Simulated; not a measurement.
# Cl8Li6Co, PBEsol: a self-consistent calculation at fixed positions

Program: an electronic-structure code (development build), plane waves with its own PAW datasets. The cell is strained, with displaced atoms. It was generated, and needn't be a real material.

## Input

Lengths are in Å, energies in eV and positions fractional. Keys for the starting density, mixing and convergence are left out.

```yaml
crystal:
  lattice:
    - [-0.021039, 5.174247, 4.973627]
    - [5.117023, -0.121156, 5.073744]
    - [5.103859, 5.2612, -0.107992]
  atoms:
    - { symbol: Cl, position: [0.743911, 0.248293, 0.235837] }
    - { symbol: Cl, position: [0.240354, 0.776438, 0.233378] }
    - { symbol: Cl, position: [0.272912, 0.755728, 0.731402] }
    - { symbol: Cl, position: [0.756697, 0.257641, 0.749077] }
    - { symbol: Cl, position: [0.237102, 0.271725, 0.759339] }
    - { symbol: Cl, position: [0.763809, 0.761011, 0.221511] }
    - { symbol: Cl, position: [0.203174, 0.264805, 0.267085] }
    - { symbol: Cl, position: [0.715257, 0.776758, 0.754793] }
    - { symbol: Li, position: [0.497476, 0.99861, 0.982488] }
    - { symbol: Li, position: [0.507309, 0.001783, 0.504495] }
    - { symbol: Li, position: [0.008644, 0.508624, 0.500137] }
    - { symbol: Li, position: [0.992387, 0.498076, 0.009387] }
    - { symbol: Li, position: [0.502734, 0.50495, 0.0007] }
    - { symbol: Li, position: [0.997392, 0.008681, 0.502834] }
    - { symbol: Co, position: [0.974971, 0.003523, 0.018673] }
kpoints:
  mp_grid: { grid: [3, 3, 3], shift: [0.5, 0.0, 0.5] }
magnetization:
  spin_polarized: false
scf:
  occupations: { method: fermi_dirac }
  lower_state_search: "off"
hamiltonian:
  pseudopotentials: { kind: paw }
  xc: pbesol
basis:
  ecutwfc: 420
```

## Result

- Free energy: -14819.4163 eV per cell, -987.9611 eV per atom (its zero depends on the PAW datasets)
- Energy extrapolated to zero smearing: -14819.3072 eV per cell
- Valence electrons: 91
- k-points at the start of the run: 14
- Spin: not polarised

Electrons near each atom are the smooth valence density's integral over a sphere (radii in Å: Cl 1.28, Li 1.40, Co 1.39). The spheres may overlap, only waves up to 11 Å⁻¹ are summed, and the values aren't ionic charges.

| Atom | Electrons |
|---|---|
| Cl 1 | 6.23 |
| Cl 2 | 6.21 |
| Cl 3 | 6.17 |
| Cl 4 | 6.19 |
| Cl 5 | 6.19 |
| Cl 6 | 6.22 |
| Cl 7 | 6.24 |
| Cl 8 | 6.26 |
| Li 9 | 2.75 |
| Li 10 | 2.68 |
| Li 11 | 2.63 |
| Li 12 | 2.71 |
| Li 13 | 2.64 |
| Li 14 | 2.68 |
| Co 15 | 16.19 |

Long-wave Fourier components of the smooth valence density, as its integral over the cell times exp(-iG·r), in electrons:

| h k l | d, Å | Re | Im |
|---|---|---|---|
| 0 1 0 | 6.043 | 16.5 | -0.42 |
| 0 0 1 | 6.023 | 16.7 | -1.38 |
| 1 0 0 | 5.890 | 16.2 | 2.64 |
| 1 1 1 | 5.859 | 15.8 | -0.42 |
| 1 0 1 | 5.275 | 10.6 | -1.36 |
| 0 1 1 | 5.121 | 10.3 | -1.32 |
| 1 1 0 | 5.075 | 10.2 | -0.05 |
| 0 1 -1 | 3.733 | 9.89 | 2.26 |
| 1 -1 0 | 3.687 | 8.81 | 6.28 |
| 1 1 2 | 3.662 | 9.68 | -2.90 |
| 1 0 -1 | 3.608 | 8.98 | 8.50 |
| 1 2 1 | 3.601 | 9.75 | -0.68 |
| 2 1 1 | 3.586 | 8.80 | 6.06 |
| 1 -1 1 | 3.202 | 11.0 | 0.08 |

This state isn't known to be the ground state.
